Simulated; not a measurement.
# MnBi2Se4, a composed functional: a self-consistent calculation at fixed positions

Program: an electronic-structure code (development build), plane waves with its own PAW datasets. The cell is a known structure type with other elements put in, at an estimated volume. It was generated, and needn't be a real material.

## Input

Lengths are in Å, energies in eV and positions fractional. Keys for the starting density, mixing and convergence are left out.

```yaml
crystal:
  lattice:
    - [2.089354, 3.618864, 0.0]
    - [-2.089354, 3.618864, 0.0]
    - [0.0, -2.412576, 13.149063]
  atoms:
    - { symbol: Mn, position: [0.0, 0.0, 0.0] }
    - { symbol: Bi, position: [0.4249, 0.4249, 0.2747] }
    - { symbol: Bi, position: [0.5751, 0.5751, 0.7253] }
    - { symbol: Se, position: [0.1333, 0.1333, 0.3999] }
    - { symbol: Se, position: [0.8667, 0.8667, 0.6001] }
    - { symbol: Se, position: [0.2944, 0.2944, 0.8832] }
    - { symbol: Se, position: [0.7056, 0.7056, 0.1168] }
kpoints:
  mp_grid: { grid: [5, 5, 2], shift: [0.5, 0.5, 0.0] }
magnetization:
  spin_polarized: false
scf:
  occupations: { method: fermi_dirac, width: 0.0146 }
  lower_state_search: "off"
hamiltonian:
  pseudopotentials: { kind: paw }
  xc:
    exchange: { pbe: { weight: 1.0, kappa: 0.616, mu: 0.2296 } }
    correlation: { pbe: { weight: 1.0, beta: 0.0787 } }
basis:
  ecutwfc: 420
```

## Result

- Free energy: -50559.5802 eV per cell, -7222.7972 eV per atom (its zero depends on the PAW datasets)
- Energy extrapolated to zero smearing: -50559.5678 eV per cell
- Valence electrons: 109
- k-points at the start of the run: 18
- Spin: not polarised

Electrons near each atom are the smooth valence density's integral over a sphere (radii in Å: Mn 1.40, Bi 1.40, Se 1.40). The spheres may overlap, only waves up to 11 Å⁻¹ are summed, and the values aren't ionic charges.

| Atom | Electrons |
|---|---|
| Mn 1 | 13.83 |
| Bi 2 | 12.61 |
| Bi 3 | 12.61 |
| Se 4 | 14.85 |
| Se 5 | 14.85 |
| Se 6 | 14.87 |
| Se 7 | 14.87 |

Long-wave Fourier components of the smooth valence density, as its integral over the cell times exp(-iG·r), in electrons:

| h k l | d, Å | Re | Im |
|---|---|---|---|
| 0 0 1 | 13.149 | 8.16 | 0.00 |
| 0 0 2 | 6.574 | 1.52 | 0.00 |
| 0 0 3 | 4.383 | 14.5 | 0.00 |
| 0 1 0 | 3.604 | 4.43 | 0.00 |
| 1 0 0 | 3.604 | 4.43 | 0.00 |
| 1 1 -1 | 3.604 | 4.44 | 0.00 |
| 1 1 0 | 3.559 | -0.73 | 0.00 |
| 0 1 -1 | 3.559 | -0.72 | 0.00 |
| 1 0 -1 | 3.559 | -0.72 | 0.00 |
| 0 1 1 | 3.397 | -7.04 | 0.00 |
| 1 0 1 | 3.397 | -7.04 | 0.00 |
| 1 1 -2 | 3.397 | -7.04 | 0.00 |
| 1 1 1 | 3.289 | -11.1 | 0.00 |
| 0 1 -2 | 3.289 | -11.1 | 0.00 |

This state isn't known to be the ground state.
